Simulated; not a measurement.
# O8Er4Li4, PBE: a self-consistent calculation at fixed positions

Program: an electronic-structure code (development build), plane waves with its own PAW datasets. The cell is strained, with displaced atoms. It was generated, and needn't be a real material.

## Input

Lengths are in Å, energies in eV and positions fractional. Keys for the starting density, mixing and convergence are left out.

```yaml
crystal:
  lattice:
    - [6.001034, -0.020286, -0.044029]
    - [-0.020572, 6.086874, -0.030571]
    - [-2.937684, -0.017043, 5.415484]
  atoms:
    - { symbol: O, position: [0.456213, 0.397078, 0.262488] }
    - { symbol: O, position: [0.552541, 0.894244, 0.23614] }
    - { symbol: O, position: [0.554839, 0.604085, 0.739663] }
    - { symbol: O, position: [0.45934, 0.10839, 0.773812] }
    - { symbol: O, position: [0.989424, 0.162524, 0.167683] }
    - { symbol: O, position: [0.013761, 0.668426, 0.332532] }
    - { symbol: O, position: [0.003554, 0.834631, 0.827364] }
    - { symbol: O, position: [0.97359, 0.338272, 0.651925] }
    - { symbol: Er, position: [0.242494, 0.129207, 0.989504] }
    - { symbol: Er, position: [0.757621, 0.628175, 0.508361] }
    - { symbol: Er, position: [0.764817, 0.868568, 0.000467] }
    - { symbol: Er, position: [0.232531, 0.374151, 0.484421] }
    - { symbol: Li, position: [0.290817, 0.646671, 0.055774] }
    - { symbol: Li, position: [0.706176, 0.15437, 0.439433] }
    - { symbol: Li, position: [0.720628, 0.352206, 0.951135] }
    - { symbol: Li, position: [0.291189, 0.84993, 0.570854] }
kpoints:
  mp_grid: { grid: [4, 3, 4], shift: [0.0, 0.0, 0.0] }
magnetization:
  spin_polarized: false
scf:
  occupations: { method: fermi_dirac, width: 0.0168 }
  lower_state_search: "off"
hamiltonian:
  pseudopotentials: { kind: paw }
  xc: pbe
basis:
  ecutwfc: 420
```

## Result

- Free energy: -53723.0040 eV per cell, -3357.6878 eV per atom (its zero depends on the PAW datasets)
- Energy extrapolated to zero smearing: -53722.9550 eV per cell
- Valence electrons: 148
- k-points at the start of the run: 26
- Spin: not polarised

Electrons near each atom are the smooth valence density's integral over a sphere (radii in Å: O 0.95, Er 1.40, Li 1.40). The spheres may overlap, only waves up to 11 Å⁻¹ are summed, and the values aren't ionic charges.

| Atom | Electrons |
|---|---|
| O 1 | 5.71 |
| O 2 | 5.69 |
| O 3 | 5.71 |
| O 4 | 5.69 |
| O 5 | 5.71 |
| O 6 | 5.70 |
| O 7 | 5.72 |
| O 8 | 5.71 |
| Er 9 | 20.26 |
| Er 10 | 20.37 |
| Er 11 | 20.36 |
| Er 12 | 20.28 |
| Li 13 | 3.32 |
| Li 14 | 3.56 |
| Li 15 | 3.40 |
| Li 16 | 3.38 |

Long-wave Fourier components of the smooth valence density, as its integral over the cell times exp(-iG·r), in electrons:

| h k l | d, Å | Re | Im |
|---|---|---|---|
| 0 1 0 | 6.087 | -0.78 | 0.46 |
| 0 0 1 | 5.394 | 0.10 | 0.11 |
| 1 0 0 | 5.254 | 4.16 | 1.55 |
| 1 0 -1 | 5.235 | 0.86 | -0.12 |
| 0 1 -1 | 4.057 | 50.7 | -1.26 |
| 0 1 1 | 4.017 | 47.8 | 1.37 |
| 1 -1 0 | 3.998 | 44.2 | -0.36 |
| 1 -1 -1 | 3.971 | -1.02 | -1.66 |
| 1 1 -1 | 3.967 | -2.00 | 1.60 |
| 1 1 0 | 3.956 | -44.3 | -0.08 |
| 1 0 1 | 3.090 | -2.75 | -0.53 |
| 1 0 -2 | 3.079 | 7.77 | 0.55 |
| 0 2 0 | 3.043 | -9.34 | 0.07 |
| 2 0 -1 | 3.001 | 1.07 | 3.86 |

This state isn't known to be the ground state.
